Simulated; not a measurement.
# Ce2Sn4P4, a composed functional: a self-consistent calculation at fixed positions

Program: an electronic-structure code (development build), plane waves with its own PAW datasets. The cell is a known structure type with other elements put in, at an estimated volume. It was generated, and needn't be a real material.

## Input

Lengths are in Å, energies in eV and positions fractional. Keys for the starting density, mixing and convergence are left out.

```yaml
crystal:
  lattice:
    - [4.117941, 0.0, 0.0]
    - [-2.05897, 3.566246, 0.0]
    - [0.0, 0.0, 17.746007]
  atoms:
    - { symbol: Ce, position: [0.0, 0.0, 0.0] }
    - { symbol: Ce, position: [0.0, 0.0, 0.5] }
    - { symbol: Sn, position: [0.6667, 0.3333, 0.17155] }
    - { symbol: Sn, position: [0.3334, 0.6667, 0.67155] }
    - { symbol: Sn, position: [0.6667, 0.3333, 0.32845] }
    - { symbol: Sn, position: [0.3333, 0.6666, 0.82845] }
    - { symbol: P, position: [0.3333, 0.6667, 0.10706] }
    - { symbol: P, position: [0.6666, 0.3333, 0.60706] }
    - { symbol: P, position: [0.3333, 0.6667, 0.39294] }
    - { symbol: P, position: [0.6667, 0.3334, 0.89294] }
kpoints:
  mp_grid: { grid: [5, 5, 1], shift: [0.0, 0.0, 0.5] }
magnetization:
  spin_polarized: false
scf:
  occupations: { method: fermi_dirac }
  lower_state_search: "off"
hamiltonian:
  pseudopotentials: { kind: paw }
  xc:
    exchange: { pbe: { weight: 1.0, kappa: 1.184, mu: 0.2052 } }
    correlation: pbe
basis:
  ecutwfc: 420
```

## Result

- Free energy: -40223.4098 eV per cell, -4022.3410 eV per atom (its zero depends on the PAW datasets)
- Energy extrapolated to zero smearing: -40223.1095 eV per cell
- Valence electrons: 100
- k-points at the start of the run: 9
- Spin: not polarised

Electrons near each atom are the smooth valence density's integral over a sphere (radii in Å: Ce 1.40, Sn 1.40, P 1.39). The spheres may overlap, only waves up to 11 Å⁻¹ are summed, and the values aren't ionic charges.

| Atom | Electrons |
|---|---|
| Ce 1 | 9.32 |
| Ce 2 | 9.32 |
| Sn 3 | 12.30 |
| Sn 4 | 12.30 |
| Sn 5 | 12.30 |
| Sn 6 | 12.30 |
| P 7 | 4.55 |
| P 8 | 4.55 |
| P 9 | 4.55 |
| P 10 | 4.55 |

Long-wave Fourier components of the smooth valence density, as its integral over the cell times exp(-iG·r), in electrons:

| h k l | d, Å | Re | Im |
|---|---|---|---|
| 0 0 2 | 8.873 | -3.43 | 0.00 |
| 0 0 4 | 4.436 | -13.1 | 0.00 |
| 0 1 0 | 3.566 | -11.8 | 0.00 |
| 1 0 0 | 3.566 | -11.8 | 0.00 |
| 1 -1 0 | 3.566 | -11.9 | 0.00 |
| 0 1 1 | 3.496 | -22.8 | -0.01 |
| 0 1 -1 | 3.496 | 22.8 | 0.00 |
| 1 0 1 | 3.496 | 22.8 | -0.01 |
| 1 0 -1 | 3.496 | -22.8 | 0.00 |
| 1 -1 1 | 3.496 | -22.8 | 0.01 |
| 1 -1 -1 | 3.496 | 22.8 | -0.01 |
| 0 1 2 | 3.309 | 19.4 | 0.00 |
| 0 1 -2 | 3.309 | 19.4 | 0.01 |
| 1 0 2 | 3.309 | 19.4 | 0.00 |

This state isn't known to be the ground state.
